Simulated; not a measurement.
# KScO2, a composed functional: a self-consistent calculation at fixed positions

Program: an electronic-structure code (development build), plane waves with its own PAW datasets. The cell is a known structure type with other elements put in, at an estimated volume. It was generated, and needn't be a real material.

## Input

Lengths are in Å, energies in eV and positions fractional. Keys for the starting density, mixing and convergence are left out.

```yaml
crystal:
  lattice:
    - [3.489539, 0.0, 0.0]
    - [-1.74477, 3.022034, 0.0]
    - [0.0, -2.014686, 5.97755]
  atoms:
    - { symbol: K, position: [0.5, 0.0, 0.5] }
    - { symbol: Sc, position: [0.0, 0.0, 0.0] }
    - { symbol: O, position: [0.262, 0.524, 0.786] }
    - { symbol: O, position: [0.738, 0.476, 0.214] }
kpoints:
  mp_grid: { grid: [4, 4, 2], shift: [0, 0, 0] }
magnetization:
  spin_polarized: false
scf:
  occupations: { method: fermi_dirac, width: 0.0124 }
hamiltonian:
  pseudopotentials: { kind: paw }
  xc: { exchange: pbesol, correlation: pbesol, exx: { coeff: 0.121 } }
basis:
  ecutwfc: 420
```

## Result

The hybrid ran on the mesh above. Its free energy and density were then corrected to a 6×6×3 mesh, by adding the change that a PBEsol run showed between the two meshes.

- Free energy: -4762.8351 eV per cell, -1190.7088 eV per atom (its zero depends on the PAW datasets)
- Valence electrons: 32
- k-points at the start of the run: 14
- Spin: not polarised

Electrons near each atom are the smooth valence density's integral over a sphere (radii in Å: K 1.40, Sc 1.40, O 0.95). The spheres may overlap, only waves up to 11 Å⁻¹ are summed, and the values aren't ionic charges.

| Atom | Electrons |
|---|---|
| K 1 | 7.95 |
| Sc 2 | 9.27 |
| O 3 | 5.57 |
| O 4 | 5.57 |

Long-wave Fourier components of the smooth valence density, as its integral over the cell times exp(-iG·r), in electrons:

| h k l | d, Å | Re | Im |
|---|---|---|---|
| 0 0 1 | 5.978 | 4.14 | 0.00 |
| 0 0 2 | 2.989 | 3.09 | 0.00 |
| 1 0 0 | 2.980 | 0.39 | 0.00 |
| 1 -1 0 | 2.980 | 0.39 | 0.00 |
| 0 1 -1 | 2.980 | 0.39 | 0.00 |
| 1 0 -1 | 2.864 | 2.09 | 0.00 |
| 1 -1 1 | 2.864 | 2.09 | 0.00 |
| 0 1 0 | 2.864 | 2.09 | 0.00 |
| 1 0 1 | 2.506 | 17.0 | 0.00 |
| 0 1 -2 | 2.506 | 17.0 | 0.00 |
| 1 -1 -1 | 2.506 | 17.0 | 0.00 |
| 0 1 1 | 2.311 | -1.54 | 0.00 |
| 1 0 -2 | 2.311 | -1.54 | 0.00 |
| 1 -1 2 | 2.311 | -1.54 | 0.00 |

This state isn't known to be the ground state.
